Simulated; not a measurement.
# Sr2W2, LDA +U with spin-orbit coupling: a self-consistent calculation at fixed positions

Program: an electronic-structure code (development build), plane waves with its own PAW datasets. The cell is a known structure type with other elements put in, at an estimated volume. It was generated, and needn't be a real material.

## Input

Lengths are in Å, energies in eV and positions fractional. Keys for the starting density, mixing and convergence are left out.

```yaml
crystal:
  lattice:
    - [0.0, 5.490842, 5.490842]
    - [2.745421, 0.0, 2.745421]
    - [2.745421, 2.745421, 0.0]
  atoms:
    - { symbol: Sr, position: [0.25, 0.5, 0.5] }
    - { symbol: Sr, position: [0.75, 0.5, 0.5] }
    - { symbol: W, position: [0.0, 0.0, 0.0], spin: 1, spin_axis: [0.0, 0.70711, 0.70711] }
    - { symbol: W, position: [0.5, 0.0, 0.0], spin: 1, spin_axis: [0.0, 0.70711, 0.70711] }
kpoints:
  mp_grid: { grid: [3, 6, 6], shift: [0.0, 0.0, 0.0] }
magnetization:
  noncollinear: true
  spin_orbit: true
scf:
  occupations: { method: fermi_dirac, width: 0.0127 }
hamiltonian:
  pseudopotentials: { kind: paw_fr }
  xc: lda
  hubbard:
    projectors: all-electron-ortho-atomic
    sites: [{ species: W, l: d, u: 1.86, j: 0.93 }]
basis:
  ecutwfc: 420
```

## Result

- Free energy: -27182.5482 eV per cell, -6795.6370 eV per atom (its zero depends on the PAW datasets)
- Energy extrapolated to zero smearing: -27182.5477 eV per cell
- Valence electrons: 48
- k-points at the start of the run: 108 (the crystal's symmetry wasn't imposed)
- Spin: spinor wavefunctions
- Total spin moment of the cell: about (0.0, 0.0, 0.0) μB

Electrons near each atom are the smooth valence density's integral over a sphere (radii in Å: Sr 1.40, W 1.40). The spheres may overlap, only waves up to 11 Å⁻¹ are summed, and the values aren't ionic charges. The spin moments are the program's own, under a smooth weight round each atom that overlaps its neighbours', so an atom can show some of a neighbour's spin and they needn't add up to the total.

| Atom | Electrons | Spin moment (x, y, z), μB |
|---|---|---|
| Sr 1 | 8.72 | 0.00, 0.00, 0.00 |
| Sr 2 | 8.72 | 0.00, 0.00, 0.00 |
| W 3 | 12.50 | 0.00, -0.65, 0.65 |
| W 4 | 12.50 | 0.00, 0.65, -0.65 |

Eigenvalues of the Hubbard occupation matrices (spin and orbital together):

- W 3 5d: 0.17 0.17 0.46 0.47 0.58 0.59 0.79 0.80 0.85 0.86
- W 4 5d: 0.17 0.17 0.46 0.47 0.58 0.59 0.79 0.80 0.85 0.86

Long-wave Fourier components of the smooth valence density, as its integral over the cell times exp(-iG·r), in electrons:

| h k l | d, Å | Re | Im |
|---|---|---|---|
| 0 0 1 | 3.170 | 5.68 | 0.00 |
| 0 1 0 | 3.170 | 5.68 | 0.00 |
| 2 0 0 | 3.170 | 5.69 | 0.00 |
| 2 1 1 | 3.170 | 5.68 | 0.00 |
| 0 1 1 | 2.745 | 21.4 | 0.00 |
| 2 0 1 | 2.745 | 21.4 | 0.00 |
| 2 1 0 | 2.745 | 21.4 | 0.00 |
| 0 1 -1 | 1.941 | 11.7 | 0.00 |
| 2 0 -1 | 1.941 | 11.7 | 0.00 |
| 2 1 2 | 1.941 | 11.7 | 0.00 |
| 2 -1 0 | 1.941 | 11.7 | 0.00 |
| 2 2 1 | 1.941 | 11.7 | 0.00 |
| 4 1 1 | 1.941 | 11.7 | 0.00 |
| 0 1 2 | 1.656 | 2.55 | 0.00 |

This state isn't known to be the ground state.
